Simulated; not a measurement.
# Sr2Ga2H2Si2, PBE with spin-orbit coupling: a self-consistent calculation at fixed positions

Program: an electronic-structure code (development build), plane waves with its own PAW datasets. The cell is strained, with displaced atoms. It was generated, and needn't be a real material.

## Input

Lengths are in Å, energies in eV and positions fractional. Keys for the starting density, mixing and convergence are left out.

```yaml
crystal:
  lattice:
    - [6.03044, 3.284891, 0.155307]
    - [-2.145171, 3.518759, -0.013484]
    - [0.100807, 0.039603, 5.041371]
  atoms:
    - { symbol: Sr, position: [0.00436, 0.042534, 0.967069] }
    - { symbol: Sr, position: [0.512425, 0.519642, 0.998304] }
    - { symbol: Ga, position: [0.349368, 0.978651, 0.54297] }
    - { symbol: Ga, position: [0.824191, 0.500402, 0.567681] }
    - { symbol: H, position: [0.336898, 0.968948, 0.904124] }
    - { symbol: H, position: [0.851145, 0.526983, 0.885876] }
    - { symbol: Si, position: [0.152963, 0.499424, 0.42308] }
    - { symbol: Si, position: [0.663767, 0.001195, 0.431733] }
kpoints:
  mp_grid: { grid: [3, 5, 4], shift: [0.0, 0.5, 0.5] }
magnetization:
  noncollinear: true
  spin_orbit: true
scf:
  occupations: { method: fermi_dirac }
hamiltonian:
  pseudopotentials: { kind: paw_fr }
  xc: pbe
basis:
  ecutwfc: 420
```

## Result

- Free energy: -15961.6347 eV per cell, -1995.2043 eV per atom (its zero depends on the PAW datasets)
- Energy extrapolated to zero smearing: -15961.6340 eV per cell
- Valence electrons: 56
- k-points at the start of the run: 30
- Spin: spinor wavefunctions, with every site's spin moment under 0.01 μB

Electrons near each atom are the smooth valence density's integral over a sphere (radii in Å: Sr 1.40, Ga 1.40, H 0.66, Si 1.40). The spheres may overlap, only waves up to 11 Å⁻¹ are summed, and the values aren't ionic charges.

| Atom | Electrons |
|---|---|
| Sr 1 | 8.13 |
| Sr 2 | 8.10 |
| Ga 3 | 12.36 |
| Ga 4 | 12.48 |
| H 5 | 0.68 |
| H 6 | 0.72 |
| Si 7 | 3.36 |
| Si 8 | 3.55 |

Long-wave Fourier components of the smooth valence density, as its integral over the cell times exp(-iG·r), in electrons:

| h k l | d, Å | Re | Im |
|---|---|---|---|
| 1 0 0 | 6.854 | -1.32 | 1.42 |
| 0 0 1 | 5.038 | -10.1 | 7.90 |
| 1 0 1 | 4.146 | -0.22 | 1.30 |
| 0 1 0 | 4.116 | -0.26 | 0.83 |
| 1 0 -1 | 3.977 | 3.07 | -1.69 |
| 1 -1 0 | 3.607 | -3.09 | -12.9 |
| 1 1 0 | 3.456 | -1.19 | -18.6 |
| 2 0 0 | 3.427 | -0.20 | 14.5 |
| 0 1 -1 | 3.195 | -0.39 | -1.20 |
| 0 1 1 | 3.180 | -0.89 | -2.14 |
| 1 -1 1 | 2.971 | 25.5 | 10.1 |
| 1 -1 -1 | 2.896 | 12.2 | 14.7 |
| 2 0 1 | 2.893 | 9.74 | -14.8 |
| 1 1 1 | 2.874 | 23.5 | 8.45 |

This state isn't known to be the ground state.
